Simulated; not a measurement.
# Li2PbSiS4, PBE: a self-consistent calculation at fixed positions

Program: an electronic-structure code (development build), plane waves with its own PAW datasets. The cell is strained, with displaced atoms. It was generated, and needn't be a real material.

## Input

Lengths are in Å, energies in eV and positions fractional. Keys for the starting density, mixing and convergence are left out.

```yaml
crystal:
  lattice:
    - [-3.228169, 3.250505, 3.834439]
    - [3.330128, -3.290623, 3.953156]
    - [3.158786, 3.22124, -3.867961]
  atoms:
    - { symbol: Li, position: [0.740712, 0.24049, 0.486149] }
    - { symbol: Li, position: [0.248875, 0.755232, 0.507118] }
    - { symbol: Pb, position: [0.508871, 0.504427, 0.994213] }
    - { symbol: Si, position: [0.999639, 0.011582, 0.002575] }
    - { symbol: S, position: [0.343912, 0.343192, 0.38018] }
    - { symbol: S, position: [0.633804, 0.018864, 0.987532] }
    - { symbol: S, position: [0.972791, 0.962614, 0.631845] }
    - { symbol: S, position: [0.049049, 0.647859, 0.996917] }
kpoints:
  mp_grid: { grid: [4, 4, 4], shift: [0.0, 0.0, 0.5] }
magnetization:
  spin_polarized: false
scf:
  occupations: { method: fermi_dirac }
  lower_state_search: "off"
hamiltonian:
  pseudopotentials: { kind: paw }
  xc: pbe
basis:
  ecutwfc: 420
```

## Result

- Free energy: -16567.1996 eV per cell, -2070.9000 eV per atom (its zero depends on the PAW datasets)
- Energy extrapolated to zero smearing: -16567.1996 eV per cell
- Valence electrons: 48
- k-points at the start of the run: 32
- Spin: not polarised

Electrons near each atom are the smooth valence density's integral over a sphere (radii in Å: Li 1.40, Pb 1.40, Si 1.40, S 1.32). The spheres may overlap, only waves up to 11 Å⁻¹ are summed, and the values aren't ionic charges.

| Atom | Electrons |
|---|---|
| Li 1 | 2.78 |
| Li 2 | 2.87 |
| Pb 3 | 11.77 |
| Si 4 | 4.11 |
| S 5 | 5.47 |
| S 6 | 5.43 |
| S 7 | 5.51 |
| S 8 | 5.34 |

Long-wave Fourier components of the smooth valence density, as its integral over the cell times exp(-iG·r), in electrons:

| h k l | d, Å | Re | Im |
|---|---|---|---|
| 0 1 0 | 5.048 | -4.37 | 0.52 |
| 0 1 -1 | 5.001 | -4.16 | 0.42 |
| 1 0 0 | 4.952 | -5.11 | -0.41 |
| 1 0 -1 | 4.921 | -4.88 | 0.36 |
| 1 -1 0 | 4.630 | 9.78 | -0.17 |
| 0 0 1 | 4.533 | 10.3 | 0.89 |
| 1 1 -1 | 3.893 | 1.03 | -1.56 |
| 1 -1 -1 | 3.243 | 4.05 | 0.01 |
| 1 -1 1 | 3.235 | 4.10 | 0.61 |
| 0 2 -1 | 3.018 | 12.3 | -9.39 |
| 1 1 0 | 2.970 | 11.0 | 7.57 |
| 2 0 -1 | 2.943 | 11.5 | -9.80 |
| 1 1 -2 | 2.937 | 11.0 | 7.00 |
| 1 -2 0 | 2.763 | -7.19 | 5.04 |

This state isn't known to be the ground state.
